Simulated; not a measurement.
# Ru2AlNb, a composed functional: a self-consistent calculation at fixed positions

Program: an electronic-structure code (development build), plane waves with its own PAW datasets. The cell is strained, with displaced atoms. It was generated, and needn't be a real material.

## Input

Lengths are in Å, energies in eV and positions fractional. Keys for the starting density, mixing and convergence are left out.

```yaml
crystal:
  lattice:
    - [-0.054989, 3.239805, 3.176755]
    - [3.050707, 0.108958, 3.012808]
    - [3.11099, 3.136141, 0.048674]
  atoms:
    - { symbol: Ru, position: [0.278497, 0.2295, 0.233904] }
    - { symbol: Ru, position: [0.697128, 0.760409, 0.769784] }
    - { symbol: Al, position: [0.947511, 0.028877, 0.998526] }
    - { symbol: Nb, position: [0.505494, 0.49607, 0.506675] }
kpoints:
  mp_grid: { grid: [3, 3, 3], shift: [0, 0, 0] }
magnetization:
  spin_polarized: false
scf:
  occupations: { method: gaussian, width: 0.2538 }
hamiltonian:
  pseudopotentials: { kind: paw }
  xc:
    exchange: pbe
    correlation: pbe
    exx: { coeff: 0.495, omega: 0.157 }
basis:
  ecutwfc: 420
```

## Result

The hybrid ran on the mesh above. Its free energy and density were then corrected to a 5×5×5 mesh, by adding the change that a PBE run showed between the two meshes.

- Free energy: -16862.4464 eV per cell, -4215.6116 eV per atom (its zero depends on the PAW datasets)
- Valence electrons: 48
- k-points at the start of the run: 14
- Spin: not polarised

Electrons near each atom are the smooth valence density's integral over a sphere (radii in Å: Ru 1.40, Al 1.40, Nb 1.40). The spheres may overlap, only waves up to 11 Å⁻¹ are summed, and the values aren't ionic charges.

| Atom | Electrons |
|---|---|
| Ru 1 | 15.44 |
| Ru 2 | 15.46 |
| Al 3 | 2.46 |
| Nb 4 | 11.45 |

Long-wave Fourier components of the smooth valence density, as the integral over the cell of the density times exp(-iG·r), in electrons:

| h k l | d, Å | Re | Im |
|---|---|---|---|
| 1 0 0 | 3.708 | -13.0 | 0.22 |
| 1 1 1 | 3.620 | -6.02 | 0.69 |
| 0 0 1 | 3.546 | -4.44 | 0.32 |
| 0 1 0 | 3.454 | -4.73 | -0.28 |
| 1 0 1 | 3.128 | -12.3 | -1.60 |
| 0 1 1 | 3.107 | -12.0 | -0.66 |
| 1 1 0 | 3.063 | -12.0 | -2.09 |
| 2 1 1 | 2.268 | 17.6 | 1.88 |
| 1 0 -1 | 2.223 | 16.9 | 1.11 |
| 1 1 2 | 2.208 | 17.5 | 0.73 |
| 1 -1 0 | 2.200 | 16.7 | 0.26 |
| 1 2 1 | 2.142 | 16.6 | 1.52 |
| 0 1 -1 | 2.117 | 16.4 | 0.82 |
| 2 0 1 | 1.923 | 0.58 | 0.88 |

This state isn't known to be the ground state.
